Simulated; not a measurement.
# S8Pt2Sc4, PBE: a self-consistent calculation at fixed positions

Program: an electronic-structure code (development build), plane waves with its own PAW datasets. The cell is a known structure type with other elements put in, then strained and with its atoms displaced. It was generated, and needn't be a real material.

## Input

Lengths are in Å, energies in eV and positions fractional. Keys for the starting density, mixing and convergence are left out.

```yaml
crystal:
  lattice:
    - [-0.083146, 5.234986, 5.323751]
    - [5.284184, -0.002922, 5.243527]
    - [5.359649, 5.230227, -0.078387]
  atoms:
    - { symbol: S, position: [0.386391, 0.382686, 0.38253] }
    - { symbol: S, position: [0.395194, 0.867195, 0.867457] }
    - { symbol: S, position: [0.384573, 0.378078, 0.853093] }
    - { symbol: S, position: [0.871528, 0.403962, 0.864446] }
    - { symbol: S, position: [0.846771, 0.381979, 0.397073] }
    - { symbol: S, position: [0.870151, 0.867733, 0.869183] }
    - { symbol: S, position: [0.383712, 0.838148, 0.392519] }
    - { symbol: S, position: [0.867615, 0.871637, 0.403033] }
    - { symbol: Pt, position: [0.996006, 0.007624, 0.997194] }
    - { symbol: Pt, position: [0.245022, 0.25585, 0.251031] }
    - { symbol: Sc, position: [0.621319, 0.6324, 0.627696] }
    - { symbol: Sc, position: [0.128157, 0.6344, 0.622934] }
    - { symbol: Sc, position: [0.624445, 0.627647, 0.12324] }
    - { symbol: Sc, position: [0.61792, 0.123456, 0.627299] }
kpoints:
  mp_grid: { grid: [3, 3, 3], shift: [0.0, 0.5, 0.0] }
magnetization:
  spin_polarized: false
scf:
  occupations: { method: fermi_dirac }
  lower_state_search: "off"
hamiltonian:
  pseudopotentials: { kind: paw }
  xc: pbe
basis:
  ecutwfc: 420
```

## Result

- Free energy: -40822.8449 eV per cell, -2915.9175 eV per atom (its zero depends on the PAW datasets)
- Energy extrapolated to zero smearing: -40822.6536 eV per cell
- Valence electrons: 128
- k-points at the start of the run: 14
- Spin: not polarised

Electrons near each atom are the smooth valence density's integral over a sphere (radii in Å: S 1.32, Pt 1.40, Sc 1.40). The spheres may overlap, only waves up to 11 Å⁻¹ are summed, and the values aren't ionic charges.

| Atom | Electrons |
|---|---|
| S 1 | 5.42 |
| S 2 | 5.42 |
| S 3 | 5.39 |
| S 4 | 5.42 |
| S 5 | 5.38 |
| S 6 | 5.42 |
| S 7 | 5.43 |
| S 8 | 5.40 |
| Pt 9 | 16.84 |
| Pt 10 | 16.78 |
| Sc 11 | 9.65 |
| Sc 12 | 9.66 |
| Sc 13 | 9.59 |
| Sc 14 | 9.65 |

Long-wave Fourier components of the smooth valence density, as its integral over the cell times exp(-iG·r), in electrons:

| h k l | d, Å | Re | Im |
|---|---|---|---|
| 1 0 0 | 6.190 | 0.45 | -0.78 |
| 0 0 1 | 6.182 | 0.10 | 0.58 |
| 0 1 0 | 6.069 | 0.65 | -0.35 |
| 1 1 1 | 6.064 | 0.67 | 0.35 |
| 0 1 1 | 5.362 | -0.56 | 0.23 |
| 1 1 0 | 5.321 | 0.49 | -0.17 |
| 1 0 1 | 5.234 | 0.40 | 0.19 |
| 1 0 -1 | 3.834 | 26.3 | 0.97 |
| 1 -1 0 | 3.748 | 25.8 | 1.87 |
| 1 1 2 | 3.743 | 25.8 | -0.08 |
| 2 1 1 | 3.732 | 25.7 | 1.75 |
| 0 1 -1 | 3.731 | 25.8 | -2.06 |
| 1 2 1 | 3.722 | 25.8 | -2.26 |
| 1 -1 -1 | 3.252 | 19.6 | 21.3 |

This state isn't known to be the ground state.
